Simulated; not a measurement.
# As3SeI, a composed functional: a self-consistent calculation at fixed positions

Program: an electronic-structure code (development build), plane waves with its own PAW datasets. The cell is a known structure type with other elements put in, then strained and with its atoms displaced. It was generated, and needn't be a real material.

## Input

Lengths are in Å, energies in eV and positions fractional. Keys for the starting density, mixing and convergence are left out.

```yaml
crystal:
  lattice:
    - [4.995378, 0.041777, 0.065086]
    - [0.041777, 4.922525, 0.030851]
    - [0.065086, 0.030851, 5.128211]
  atoms:
    - { symbol: As, position: [0.51153, 0.522622, 0.012893] }
    - { symbol: As, position: [0.030201, 0.500605, 0.48753] }
    - { symbol: As, position: [0.508571, 0.961874, 0.51289] }
    - { symbol: Se, position: [0.500949, 0.473088, 0.499926] }
    - { symbol: I, position: [0.997205, 0.002066, 0.97912] }
kpoints:
  mp_grid: { grid: [4, 4, 4], shift: [0.5, 0.0, 0.0] }
magnetization:
  spin_polarized: false
scf:
  occupations: { method: fermi_dirac }
  lower_state_search: "off"
hamiltonian:
  pseudopotentials: { kind: paw }
  xc:
    exchange: { pbe: { weight: 1.0, kappa: 0.846, mu: 0.1597 } }
    correlation: pbesol
basis:
  ecutwfc: 420
```

## Result

- Free energy: -27405.2469 eV per cell, -5481.0494 eV per atom (its zero depends on the PAW datasets)
- Energy extrapolated to zero smearing: -27405.1636 eV per cell
- Valence electrons: 78
- k-points at the start of the run: 32
- Spin: not polarised

Electrons near each atom are the smooth valence density's integral over a sphere (radii in Å: As 1.40, Se 1.40, I 1.40). The spheres may overlap, only waves up to 11 Å⁻¹ are summed, and the values aren't ionic charges.

| Atom | Electrons |
|---|---|
| As 1 | 13.73 |
| As 2 | 13.80 |
| As 3 | 13.81 |
| Se 4 | 15.36 |
| I 5 | 14.92 |

Long-wave Fourier components of the smooth valence density, as its integral over the cell times exp(-iG·r), in electrons:

| h k l | d, Å | Re | Im |
|---|---|---|---|
| 0 0 1 | 5.127 | -12.6 | 0.80 |
| 1 0 0 | 4.994 | -12.6 | -0.49 |
| 0 1 0 | 4.922 | -12.4 | 2.39 |
| 1 0 1 | 3.624 | 12.4 | 3.10 |
| 0 1 1 | 3.572 | 12.5 | 4.88 |
| 1 1 0 | 3.535 | 12.3 | -0.28 |
| 1 0 -1 | 3.532 | 12.6 | 1.75 |
| 0 1 -1 | 3.529 | 12.5 | -3.36 |
| 1 -1 0 | 3.477 | 12.6 | 4.24 |
| 1 1 1 | 2.947 | 28.2 | -3.37 |
| 1 -1 1 | 2.890 | 27.6 | -1.29 |
| 1 1 -1 | 2.874 | 27.4 | -4.27 |
| 1 -1 -1 | 2.865 | 27.5 | -2.24 |
| 0 0 2 | 2.563 | 44.4 | 0.76 |

This state isn't known to be the ground state.
